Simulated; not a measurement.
# BCH3Cl3, r2SCAN: a self-consistent calculation at fixed positions

Program: an electronic-structure code (development build), plane waves with its own PAW datasets. The system is an isolated atom, molecule or cluster in a periodic box.

## Input

Lengths are in Å, energies in eV and positions fractional. Keys for the starting density, mixing and convergence are left out.

```yaml
crystal:
  lattice:
    - [13.140189, 0.0, 0.0]
    - [0.0, 12.895746, 0.0]
    - [0.0, 0.0, 12.836834]
  atoms:
    - { symbol: B, position: [0.47529805, 0.493095292, 0.52156402] }
    - { symbol: C, position: [0.573150474, 0.542649601, 0.553575239] }
    - { symbol: H, position: [0.607001094, 0.498890998, 0.622056395] }
    - { symbol: H, position: [0.630781607, 0.544996807, 0.489813016] }
    - { symbol: H, position: [0.56050342, 0.623782969, 0.581816027] }
    - { symbol: Cl, position: [0.484764346, 0.456290035, 0.377943605] }
    - { symbol: Cl, position: [0.369218393, 0.591535558, 0.536973111] }
    - { symbol: Cl, position: [0.448945558, 0.376217031, 0.60548802] }
kpoints:
  mp_grid: { grid: [1, 1, 1], shift: [0.0, 0.0, 0.0] }
magnetization:
  spin_polarized: true
scf:
  occupations: { method: fermi_dirac }
hamiltonian:
  pseudopotentials: { kind: paw }
  xc: r2scan
basis:
  ecutwfc: 500
```

## Result

- Free energy: -3709.0235 eV per cell, -463.6279 eV per atom (its zero depends on the PAW datasets)
- Energy extrapolated to zero smearing: -3708.9140 eV per cell
- Valence electrons: 31
- k-points at the start of the run: 1
- Spin: collinear
- Total spin moment of the cell: about 1.0 μB

Electrons near each atom are the smooth valence density's integral over a sphere (radii in Å: B 1.15, C 1.06, H 0.66, Cl 1.28). The spheres may overlap, only waves up to 11 Å⁻¹ are summed, and the values aren't ionic charges. The spin moments are the program's own, from other spheres that don't overlap.

| Atom | Electrons | Spin moment, μB |
|---|---|---|
| B 1 | 3.51 | 0.01 |
| C 2 | 4.59 | 0.02 |
| H 3 | 0.82 | 0.01 |
| H 4 | 0.84 | 0.00 |
| H 5 | 0.83 | 0.00 |
| Cl 6 | 6.18 | 0.16 |
| Cl 7 | 6.19 | 0.16 |
| Cl 8 | 6.21 | 0.14 |

Long-wave Fourier components of the smooth valence density, as its integral over the cell times exp(-iG·r), in electrons:

| h k l | d, Å | Re | Im |
|---|---|---|---|
| 1 0 0 | 13.140 | -26.3 | -4.82 |
| 0 1 0 | 12.896 | -26.1 | -1.08 |
| 0 0 1 | 12.837 | -25.7 | 3.75 |
| 1 1 0 | 9.204 | 22.3 | 5.51 |
| 1 -1 0 | 9.204 | 22.1 | 1.27 |
| 1 0 1 | 9.182 | 22.5 | 1.45 |
| 1 0 -1 | 9.182 | 20.7 | 6.81 |
| 0 1 1 | 9.098 | 21.8 | -2.46 |
| 0 1 -1 | 9.098 | 21.5 | 2.04 |
| 1 1 1 | 7.480 | -19.4 | -2.77 |
| 1 1 -1 | 7.480 | -17.9 | -4.76 |
| 1 -1 1 | 7.480 | -18.0 | -0.23 |
| 1 -1 -1 | 7.480 | -17.8 | -3.89 |
| 2 0 0 | 6.570 | 15.6 | 6.31 |

This state isn't known to be the ground state.
